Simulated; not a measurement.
# Na2N2O6, a composed functional: a self-consistent calculation at fixed positions

Program: an electronic-structure code (development build), plane waves with its own PAW datasets. The cell is a slab in vacuum. It was generated, and needn't be a real material.

## Input

Lengths are in Å, energies in eV and positions fractional. Keys for the starting density, mixing and convergence are left out.

```yaml
crystal:
  lattice:
    - [5.035139, 0.0, 0.0]
    - [-2.566842, -5.677028, 0.0]
    - [0.0, 0.0, 20.21076217]
  atoms:
    - { symbol: Na, position: [0.853511, 0.08442, 0.47547466] }
    - { symbol: Na, position: [0.153976, 0.680256, 0.57775118] }
    - { symbol: "N", position: [0.2166, 0.780886, 0.42056801] }
    - { symbol: "N", position: [0.506838, 0.380374, 0.5313835] }
    - { symbol: O, position: [0.461965, 0.788047, 0.42166869] }
    - { symbol: O, position: [0.116615, 0.824671, 0.47025262] }
    - { symbol: O, position: [0.671437, 0.932332, 0.57742345] }
    - { symbol: O, position: [0.276636, 0.377249, 0.52461803] }
    - { symbol: O, position: [0.608073, 0.320055, 0.46984463] }
    - { symbol: O, position: [0.66181, 0.435802, 0.57943199] }
kpoints:
  mp_grid: { grid: [4, 3, 1], shift: [0.0, 0.0, 0.0] }
magnetization:
  spin_polarized: false
scf:
  occupations: { method: cold, width: 0.0232 }
  lower_state_search: "off"
hamiltonian:
  pseudopotentials: { kind: paw }
  xc: { exchange: pbe, correlation: pbe }
efield:
  axis: 3
  dipole_correction: true
  amplitude: -0.068
basis:
  ecutwfc: 420
```

## Result

- Free energy: -7133.9189 eV per cell, -713.3919 eV per atom (its zero depends on the PAW datasets)
- Energy extrapolated to zero smearing: -7133.9186 eV per cell
- Valence electrons: 64
- k-points at the start of the run: 7
- Spin: not polarised

Electrons near each atom are the smooth valence density's integral over a sphere (radii in Å: Na 1.40, N 1.02, O 0.95). The spheres may overlap, only waves up to 11 Å⁻¹ are summed, and the values aren't ionic charges.

| Atom | Electrons |
|---|---|
| Na 1 | 8.38 |
| Na 2 | 8.25 |
| N 3 | 6.24 |
| N 4 | 6.80 |
| O 5 | 5.96 |
| O 6 | 6.02 |
| O 7 | 5.28 |
| O 8 | 6.19 |
| O 9 | 5.63 |
| O 10 | 6.05 |

Long-wave Fourier components of the smooth valence density, as its integral over the cell times exp(-iG·r), in electrons:

| h k l | d, Å | Re | Im |
|---|---|---|---|
| 0 0 1 | 20.211 | -59.2 | 2.93 |
| 0 0 2 | 10.105 | 46.1 | -4.77 |
| 0 0 3 | 6.737 | -28.4 | 4.75 |
| 0 1 0 | 5.677 | -1.25 | 5.99 |
| 0 1 1 | 5.465 | 2.71 | -8.89 |
| 0 1 -1 | 5.465 | -0.62 | 0.65 |
| 0 0 4 | 5.053 | 10.5 | -2.70 |
| 0 1 2 | 4.949 | -3.28 | 7.81 |
| 0 1 -2 | 4.949 | 2.35 | -9.55 |
| 1 -1 0 | 4.618 | -7.84 | -0.30 |
| 1 0 0 | 4.588 | -5.76 | -1.07 |
| 1 -1 1 | 4.502 | 7.57 | 1.48 |
| 1 -1 -1 | 4.502 | 5.12 | -0.72 |
| 1 0 1 | 4.474 | 2.75 | 0.81 |

This state isn't known to be the ground state.
